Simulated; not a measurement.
# F6KHf2Bi, a composed functional: a self-consistent calculation at fixed positions

Program: an electronic-structure code (development build), plane waves with its own PAW datasets. The cell is a known structure type with other elements put in, then strained and with its atoms displaced. It was generated, and needn't be a real material.

## Input

Lengths are in Å, energies in eV and positions fractional. Keys for the starting density, mixing and convergence are left out.

```yaml
crystal:
  lattice:
    - [-0.050738, 4.262789, 4.324896]
    - [4.251587, -0.021851, 4.296009]
    - [4.245205, 4.227519, -0.015468]
  atoms:
    - { symbol: F, position: [0.765554, 0.232472, 0.237732] }
    - { symbol: F, position: [0.24949, 0.759869, 0.236315] }
    - { symbol: F, position: [0.250269, 0.750211, 0.736089] }
    - { symbol: F, position: [0.765425, 0.203962, 0.764702] }
    - { symbol: F, position: [0.273374, 0.224948, 0.749185] }
    - { symbol: F, position: [0.754109, 0.743828, 0.259828] }
    - { symbol: K, position: [0.526145, 0.503311, 0.497153] }
    - { symbol: Hf, position: [0.237472, 0.257513, 0.258618] }
    - { symbol: Hf, position: [0.749795, 0.77503, 0.753199] }
    - { symbol: Bi, position: [0.010257, 0.010118, 0.975037] }
kpoints:
  mp_grid: { grid: [2, 2, 2], shift: [0, 0, 0] }
magnetization:
  spin_polarized: false
scf:
  occupations: { method: fermi_dirac }
hamiltonian:
  pseudopotentials: { kind: paw }
  xc: { exchange: pbesol, correlation: pbesol, exx: { coeff: 0.14 } }
basis:
  ecutwfc: 420
```

## Result

The hybrid ran on the mesh above. Its free energy and density were then corrected to a 4×4×4 mesh, by adding the change that a PBEsol run showed between the two meshes.

- Free energy: -49818.5034 eV per cell, -4981.8503 eV per atom (its zero depends on the PAW datasets)
- Valence electrons: 118
- k-points at the start of the run: 8
- Spin: not polarised

Electrons near each atom are the smooth valence density's integral over a sphere (radii in Å: F 0.96, K 1.40, Hf 1.40, Bi 1.40). The spheres may overlap, only waves up to 11 Å⁻¹ are summed, and the values aren't ionic charges.

| Atom | Electrons |
|---|---|
| F 1 | 6.74 |
| F 2 | 6.73 |
| F 3 | 6.75 |
| F 4 | 6.81 |
| F 5 | 6.74 |
| F 6 | 6.74 |
| K 7 | 8.50 |
| Hf 8 | 23.48 |
| Hf 9 | 23.47 |
| Bi 10 | 13.26 |

Long-wave Fourier components of the smooth valence density, as its integral over the cell times exp(-iG·r), in electrons:

| h k l | d, Å | Re | Im |
|---|---|---|---|
| 1 0 0 | 4.989 | 6.55 | 0.47 |
| 0 1 0 | 4.945 | 10.2 | -0.40 |
| 0 0 1 | 4.934 | 3.99 | 1.65 |
| 1 1 1 | 4.911 | 1.00 | 1.79 |
| 1 1 0 | 4.318 | -11.8 | 0.72 |
| 0 1 1 | 4.273 | -11.4 | 7.18 |
| 1 0 1 | 4.256 | -11.7 | -0.52 |
| 1 0 -1 | 3.053 | 36.7 | 1.58 |
| 1 -1 0 | 3.036 | 36.7 | 4.99 |
| 2 1 1 | 3.036 | 36.4 | -2.65 |
| 0 1 -1 | 3.026 | 36.9 | -7.03 |
| 1 2 1 | 3.022 | 35.4 | -8.61 |
| 1 1 2 | 2.995 | 36.0 | -6.96 |
| 2 1 0 | 2.611 | -1.50 | 0.16 |

This state isn't known to be the ground state.
